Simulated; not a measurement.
# Ga3Mg3Ce3, PBE: a self-consistent calculation at fixed positions

Program: an electronic-structure code (development build), plane waves with its own PAW datasets. The cell matches entry 4002634 of the Crystallography Open Database, at 1.048 times its volume per atom.

## Input

Lengths are in Å, energies in eV and positions fractional. Keys for the starting density, mixing and convergence are left out.

```yaml
crystal:
  lattice:
    - [7.64519551, 0.0, 0.0]
    - [-3.82259776, 6.62093026, 0.0]
    - [0.0, 0.0, 4.61941666]
  atoms:
    - { symbol: Ga, position: [0.0, 0.0, 0.0] }
    - { symbol: Ga, position: [0.3333, 0.6667, 0.5] }
    - { symbol: Ga, position: [0.6667, 0.3333, 0.5] }
    - { symbol: Mg, position: [0.7572, 0.0, 0.5] }
    - { symbol: Mg, position: [0.2428, 0.2428, 0.5] }
    - { symbol: Mg, position: [0.0, 0.7572, 0.5] }
    - { symbol: Ce, position: [0.4224, 0.0, 0.0], spin: 1.0 }
    - { symbol: Ce, position: [0.5776, 0.5776, 0.0], spin: 1.0 }
    - { symbol: Ce, position: [0.0, 0.4224, 0.0], spin: 1.0 }
kpoints:
  mp_grid: { grid: [3, 3, 4], shift: [0.0, 0.0, 0.0] }
magnetization:
  spin_polarized: true
scf:
  occupations: { method: gaussian, width: 0.0118 }
hamiltonian:
  pseudopotentials: { kind: paw }
  xc: pbe
basis:
  ecutwfc: 420
```

## Result

- Free energy: -36850.3680 eV per cell, -4094.4853 eV per atom (its zero depends on the PAW datasets)
- Energy extrapolated to zero smearing: -36850.3679 eV per cell
- Valence electrons: 105
- k-points at the start of the run: 19 (the crystal's symmetry wasn't imposed)
- Spin: collinear
- Total spin moment of the cell: about 3.1 μB

Electrons near each atom are the smooth valence density's integral over a sphere (radii in Å: Ga 1.40, Mg 1.40, Ce 1.40). The spheres may overlap, only waves up to 11 Å⁻¹ are summed, and the values aren't ionic charges. The spin moments are the program's own, from other spheres that don't overlap.

| Atom | Electrons | Spin moment, μB |
|---|---|---|
| Ga 1 | 11.95 | -0.02 |
| Ga 2 | 11.99 | -0.03 |
| Ga 3 | 11.99 | -0.03 |
| Mg 4 | 8.91 | 0.01 |
| Mg 5 | 8.91 | 0.01 |
| Mg 6 | 8.90 | 0.01 |
| Ce 7 | 9.30 | 0.90 |
| Ce 8 | 9.30 | 0.90 |
| Ce 9 | 9.29 | 0.90 |

Long-wave Fourier components of the smooth valence density, as its integral over the cell times exp(-iG·r), in electrons:

| h k l | d, Å | Re | Im |
|---|---|---|---|
| 1 -1 0 | 6.621 | 2.49 | 0.00 |
| 1 0 0 | 6.621 | 2.50 | 0.00 |
| 0 1 0 | 6.621 | 2.50 | 0.01 |
| 0 0 1 | 4.619 | -13.0 | 0.00 |
| 2 -1 0 | 3.823 | 16.1 | -3.65 |
| 1 -2 0 | 3.823 | 16.1 | 3.66 |
| 1 1 0 | 3.823 | 16.1 | 3.66 |
| 1 -1 1 | 3.788 | 7.10 | -0.01 |
| 1 -1 -1 | 3.788 | 7.11 | -0.01 |
| 1 0 1 | 3.788 | 7.09 | -0.01 |
| 1 0 -1 | 3.788 | 7.10 | 0.00 |
| 0 1 1 | 3.788 | 7.09 | 0.02 |
| 0 1 -1 | 3.788 | 7.10 | 0.01 |
| 2 -2 0 | 3.311 | 3.82 | 0.01 |

This state isn't known to be the ground state. An open f shell has many self-consistent states, and a run often ends in a higher one.
